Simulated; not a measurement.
# Ca4Ru4In4, r2SCAN: a self-consistent calculation at fixed positions

Program: an electronic-structure code (development build), plane waves with its own PAW datasets. The cell is a known structure type with other elements put in, at an estimated volume. It was generated, and needn't be a real material.

## Input

Lengths are in Å, energies in eV and positions fractional. Keys for the starting density, mixing and convergence are left out.

```yaml
crystal:
  lattice:
    - [4.279846, 0.0, 0.0]
    - [-2.139923, 3.706458, 0.0]
    - [0.0, 0.0, 17.539772]
  atoms:
    - { symbol: Ca, position: [0.0, 0.0, 0.25] }
    - { symbol: Ca, position: [0.0, 0.0, 0.75] }
    - { symbol: Ru, position: [0.3333, 0.6667, 0.1467] }
    - { symbol: Ru, position: [0.6666, 0.3333, 0.6467] }
    - { symbol: Ru, position: [0.3333, 0.6667, 0.3533] }
    - { symbol: Ru, position: [0.6667, 0.3334, 0.8533] }
    - { symbol: In, position: [0.3333, 0.6667, 0.6145] }
    - { symbol: In, position: [0.6666, 0.3333, 0.1145] }
    - { symbol: In, position: [0.3333, 0.6667, 0.8855] }
    - { symbol: In, position: [0.6667, 0.3334, 0.3855] }
    - { symbol: Ca, position: [0.0, 0.0, 0.0] }
    - { symbol: Ca, position: [0.0, 0.0, 0.5] }
kpoints:
  mp_grid: { grid: [5, 5, 1], shift: [0.0, 0.0, 0.5] }
magnetization:
  spin_polarized: false
scf:
  occupations: { method: fermi_dirac }
  lower_state_search: "off"
hamiltonian:
  pseudopotentials: { kind: paw }
  xc: r2scan
basis:
  ecutwfc: 500
```

## Result

- Free energy: -53295.3165 eV per cell, -4441.2764 eV per atom (its zero depends on the PAW datasets)
- Energy extrapolated to zero smearing: -53295.2051 eV per cell
- Valence electrons: 156
- k-points at the start of the run: 9
- Spin: not polarised

Electrons near each atom are the smooth valence density's integral over a sphere (radii in Å: Ca 1.40, Ru 1.40, In 1.40). The spheres may overlap, only waves up to 11 Å⁻¹ are summed, and the values aren't ionic charges.

| Atom | Electrons |
|---|---|
| Ca 1 | 8.48 |
| Ca 2 | 8.48 |
| Ru 3 | 15.20 |
| Ru 4 | 15.20 |
| Ru 5 | 15.20 |
| Ru 6 | 15.20 |
| In 7 | 11.81 |
| In 8 | 11.81 |
| In 9 | 11.81 |
| In 10 | 11.81 |
| Ca 11 | 8.39 |
| Ca 12 | 8.39 |

Long-wave Fourier components of the smooth valence density, as its integral over the cell times exp(-iG·r), in electrons:

| h k l | d, Å | Re | Im |
|---|---|---|---|
| 0 0 2 | 8.770 | -9.92 | 0.00 |
| 0 0 4 | 4.385 | -52.2 | 0.00 |
| 0 1 0 | 3.707 | -14.6 | 0.01 |
| 1 0 0 | 3.707 | -14.6 | -0.01 |
| 1 -1 0 | 3.707 | -14.6 | -0.01 |
| 0 1 1 | 3.626 | 11.2 | 0.00 |
| 0 1 -1 | 3.626 | -11.2 | 0.00 |
| 1 0 1 | 3.626 | -11.2 | 0.00 |
| 1 0 -1 | 3.626 | 11.2 | 0.00 |
| 1 -1 1 | 3.626 | 11.2 | 0.00 |
| 1 -1 -1 | 3.626 | -11.2 | 0.00 |
| 0 1 2 | 3.414 | 3.54 | -0.01 |
| 0 1 -2 | 3.414 | 3.55 | 0.01 |
| 1 0 2 | 3.414 | 3.54 | 0.01 |

This state isn't known to be the ground state.
